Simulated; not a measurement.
# Ba2Zn2S2O2, r2SCAN: a self-consistent calculation at fixed positions

Program: an electronic-structure code (development build), plane waves with its own PAW datasets. The cell is strained, with displaced atoms. It was generated, and needn't be a real material.

## Input

Lengths are in Å, energies in eV and positions fractional. Keys for the starting density, mixing and convergence are left out.

```yaml
crystal:
  lattice:
    - [3.843312, -0.097531, -0.027791]
    - [2.079873, -6.282672, -0.009505]
    - [0.042912, 0.004179, -6.026908]
  atoms:
    - { symbol: Ba, position: [0.397087, 0.208525, 0.754776] }
    - { symbol: Ba, position: [0.626875, 0.79895, 0.245624] }
    - { symbol: Zn, position: [0.116131, 0.821424, 0.754711] }
    - { symbol: Zn, position: [0.878292, 0.216892, 0.253068] }
    - { symbol: S, position: [0.715557, 0.613594, 0.750809] }
    - { symbol: S, position: [0.31903, 0.395755, 0.241492] }
    - { symbol: O, position: [0.021029, 0.004868, 0.999588] }
    - { symbol: O, position: [0.985131, 0.005933, 0.490437] }
kpoints:
  mp_grid: { grid: [5, 3, 3], shift: [0.5, 0.0, 0.0] }
magnetization:
  spin_polarized: false
scf:
  occupations: { method: fermi_dirac }
  lower_state_search: "off"
hamiltonian:
  pseudopotentials: { kind: paw }
  xc: r2scan
basis:
  ecutwfc: 500
```

## Result

- Free energy: -21539.6377 eV per cell, -2692.4547 eV per atom (its zero depends on the PAW datasets)
- Energy extrapolated to zero smearing: -21539.6377 eV per cell
- Valence electrons: 68
- k-points at the start of the run: 23
- Spin: not polarised

Electrons near each atom are the smooth valence density's integral over a sphere (radii in Å: Ba 1.40, Zn 1.40, S 1.32, O 0.95). The spheres may overlap, only waves up to 11 Å⁻¹ are summed, and the values aren't ionic charges.

| Atom | Electrons |
|---|---|
| Ba 1 | 7.42 |
| Ba 2 | 7.42 |
| Zn 3 | 11.98 |
| Zn 4 | 11.96 |
| S 5 | 5.48 |
| S 6 | 5.59 |
| O 7 | 5.75 |
| O 8 | 5.73 |

Long-wave Fourier components of the smooth valence density, as the integral over the cell of the density times exp(-iG·r), in electrons:

| h k l | d, Å | Re | Im |
|---|---|---|---|
| 0 1 0 | 6.228 | 14.7 | -1.07 |
| 0 0 1 | 6.026 | 0.83 | -0.32 |
| 0 1 -1 | 4.335 | 12.9 | -1.47 |
| 0 1 1 | 4.327 | -12.9 | 2.15 |
| 1 1 0 | 3.723 | 15.8 | -1.05 |
| 1 0 0 | 3.618 | 14.3 | 0.81 |
| 1 1 1 | 3.186 | -6.84 | -0.49 |
| 1 1 -1 | 3.148 | 6.48 | -0.89 |
| 1 0 1 | 3.121 | 10.9 | -1.28 |
| 0 2 0 | 3.114 | -8.90 | 2.84 |
| 1 0 -1 | 3.083 | -11.2 | -1.63 |
| 0 0 2 | 3.013 | -19.9 | 1.16 |
| 1 2 0 | 2.893 | 12.3 | -1.12 |
| 0 2 -1 | 2.769 | 1.70 | -1.27 |

This state isn't known to be the ground state.
